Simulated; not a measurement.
# Ba2B2O6Mg, BLYP: a self-consistent calculation at fixed positions

Program: an electronic-structure code (development build), plane waves with its own PAW datasets. The cell is strained, with displaced atoms. It was generated, and needn't be a real material.

## Input

Lengths are in Å, energies in eV and positions fractional. Keys for the starting density, mixing and convergence are left out.

```yaml
crystal:
  lattice:
    - [2.674694, 4.639038, -0.03015]
    - [-2.618699, 4.60671, 0.025828]
    - [-0.076357, -3.084488, 5.516088]
  atoms:
    - { symbol: Ba, position: [0.206717, 0.226642, 0.639715] }
    - { symbol: Ba, position: [0.800103, 0.745704, 0.334035] }
    - { symbol: B, position: [0.423801, 0.420833, 0.240282] }
    - { symbol: B, position: [0.594229, 0.587714, 0.757029] }
    - { symbol: O, position: [0.265194, 0.748213, 0.242599] }
    - { symbol: O, position: [0.282076, 0.249101, 0.23279] }
    - { symbol: O, position: [0.67204, 0.271012, 0.227545] }
    - { symbol: O, position: [0.743866, 0.284911, 0.786102] }
    - { symbol: O, position: [0.257462, 0.741891, 0.777394] }
    - { symbol: O, position: [0.759758, 0.717968, 0.736367] }
    - { symbol: Mg, position: [0.041996, 0.966798, 0.015877] }
kpoints:
  mp_grid: { grid: [4, 4, 3], shift: [0.0, 0.5, 0.5] }
magnetization:
  spin_polarized: false
scf:
  occupations: { method: methfessel_paxton, width: 0.0469 }
  lower_state_search: "off"
hamiltonian:
  pseudopotentials: { kind: paw }
  xc: blyp
basis:
  ecutwfc: 420
```

## Result

- Free energy: -17605.6928 eV per cell, -1600.5175 eV per atom (its zero depends on the PAW datasets)
- Energy extrapolated to zero smearing: -17605.6928 eV per cell
- Valence electrons: 72
- k-points at the start of the run: 24
- Spin: not polarised

Electrons near each atom are the smooth valence density's integral over a sphere (radii in Å: Ba 1.40, B 1.15, O 0.95, Mg 1.40). The spheres may overlap, only waves up to 11 Å⁻¹ are summed, and the values aren't ionic charges.

| Atom | Electrons |
|---|---|
| Ba 1 | 7.46 |
| Ba 2 | 7.46 |
| B 3 | 5.85 |
| B 4 | 4.20 |
| O 5 | 5.88 |
| O 6 | 5.87 |
| O 7 | 6.10 |
| O 8 | 5.81 |
| O 9 | 5.77 |
| O 10 | 5.84 |
| Mg 11 | 9.93 |

Long-wave Fourier components of the smooth valence density, as the integral over the cell of the density times exp(-iG·r), in electrons:

| h k l | d, Å | Re | Im |
|---|---|---|---|
| 0 0 1 | 5.514 | 4.32 | -1.69 |
| 1 1 -1 | 4.453 | 6.92 | 0.68 |
| 1 0 0 | 4.426 | 3.85 | -2.63 |
| 0 1 0 | 4.424 | 2.26 | 1.85 |
| 1 0 -1 | 4.064 | 9.67 | -4.60 |
| 1 1 0 | 4.034 | 9.88 | -0.48 |
| 0 1 -1 | 3.970 | 10.2 | 2.23 |
| 0 1 1 | 3.094 | 1.93 | -1.25 |
| 1 1 -2 | 3.083 | 1.20 | -3.73 |
| 1 0 1 | 3.052 | -0.38 | 0.96 |
| 0 0 2 | 2.757 | -22.3 | -1.66 |
| 1 0 -2 | 2.713 | 16.3 | -1.35 |
| 1 1 1 | 2.689 | 18.6 | -0.38 |
| 2 1 -1 | 2.677 | 6.73 | -3.87 |

This state isn't known to be the ground state.
